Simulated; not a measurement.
# In4Au4Ca4, r2SCAN: a self-consistent calculation at fixed positions

Program: an electronic-structure code (development build), plane waves with its own PAW datasets. The cell is a crystal's, with a point defect. It was generated, and needn't be a real material.

## Input

Lengths are in Å, energies in eV and positions fractional. Keys for the starting density, mixing and convergence are left out.

```yaml
crystal:
  lattice:
    - [7.34895, 0.016912, 0.017422]
    - [0.010524, 4.5631, 0.009702]
    - [0.01981, 0.017728, 8.32537]
  atoms:
    - { symbol: In, position: [0.158509, 0.212609, 0.048561] }
    - { symbol: Au, position: [0.331068, 0.740398, 0.579226] }
    - { symbol: In, position: [0.665112, 0.238091, 0.442395] }
    - { symbol: In, position: [0.849736, 0.743642, 0.928816] }
    - { symbol: Ca, position: [0.033232, 0.239558, 0.690864] }
    - { symbol: Ca, position: [0.460711, 0.757335, 0.182744] }
    - { symbol: Ca, position: [0.511964, 0.244067, 0.827476] }
    - { symbol: Ca, position: [0.990553, 0.74305, 0.305401] }
    - { symbol: Au, position: [0.243373, 0.236174, 0.3989] }
    - { symbol: Au, position: [0.224338, 0.7549, 0.877901] }
    - { symbol: Au, position: [0.760287, 0.278861, 0.122278] }
    - { symbol: In, position: [0.725087, 0.758575, 0.625059] }
kpoints:
  mp_grid: { grid: [3, 4, 2], shift: [0.0, 0.0, 0.0] }
magnetization:
  spin_polarized: false
scf:
  occupations: { method: fermi_dirac }
  lower_state_search: "off"
hamiltonian:
  pseudopotentials: { kind: paw }
  xc: r2scan
basis:
  ecutwfc: 500
```

## Result

- Free energy: -82395.4560 eV per cell, -6866.2880 eV per atom (its zero depends on the PAW datasets)
- Energy extrapolated to zero smearing: -82395.3749 eV per cell
- Valence electrons: 168
- k-points at the start of the run: 14
- Spin: not polarised

Electrons near each atom are the smooth valence density's integral over a sphere (radii in Å: In 1.40, Au 1.40, Ca 1.40). The spheres may overlap, only waves up to 11 Å⁻¹ are summed, and the values aren't ionic charges.

| Atom | Electrons |
|---|---|
| In 1 | 11.61 |
| Au 2 | 17.91 |
| In 3 | 11.55 |
| In 4 | 11.61 |
| Ca 5 | 8.48 |
| Ca 6 | 8.39 |
| Ca 7 | 8.44 |
| Ca 8 | 8.42 |
| Au 9 | 17.91 |
| Au 10 | 18.07 |
| Au 11 | 17.93 |
| In 12 | 11.70 |

Long-wave Fourier components of the smooth valence density, as the integral over the cell of the density times exp(-iG·r), in electrons:

| h k l | d, Å | Re | Im |
|---|---|---|---|
| 0 0 1 | 8.325 | -0.25 | 3.42 |
| 1 0 0 | 7.349 | 1.68 | -14.0 |
| 1 0 1 | 5.522 | 22.8 | 7.13 |
| 1 0 -1 | 5.497 | 5.62 | 10.3 |
| 0 1 0 | 4.563 | 2.11 | 0.54 |
| 0 0 2 | 4.163 | 15.2 | 0.71 |
| 0 1 1 | 4.009 | -27.7 | 1.60 |
| 0 1 -1 | 3.994 | 25.9 | -0.19 |
| 1 1 0 | 3.885 | 10.8 | -6.67 |
| 1 -1 0 | 3.869 | -9.76 | -2.62 |
| 2 0 0 | 3.674 | -42.1 | -2.05 |
| 1 0 2 | 3.629 | 19.8 | 1.37 |
| 1 0 -2 | 3.615 | -22.5 | -11.3 |
| 1 1 1 | 3.529 | 4.57 | 2.99 |

This state isn't known to be the ground state.
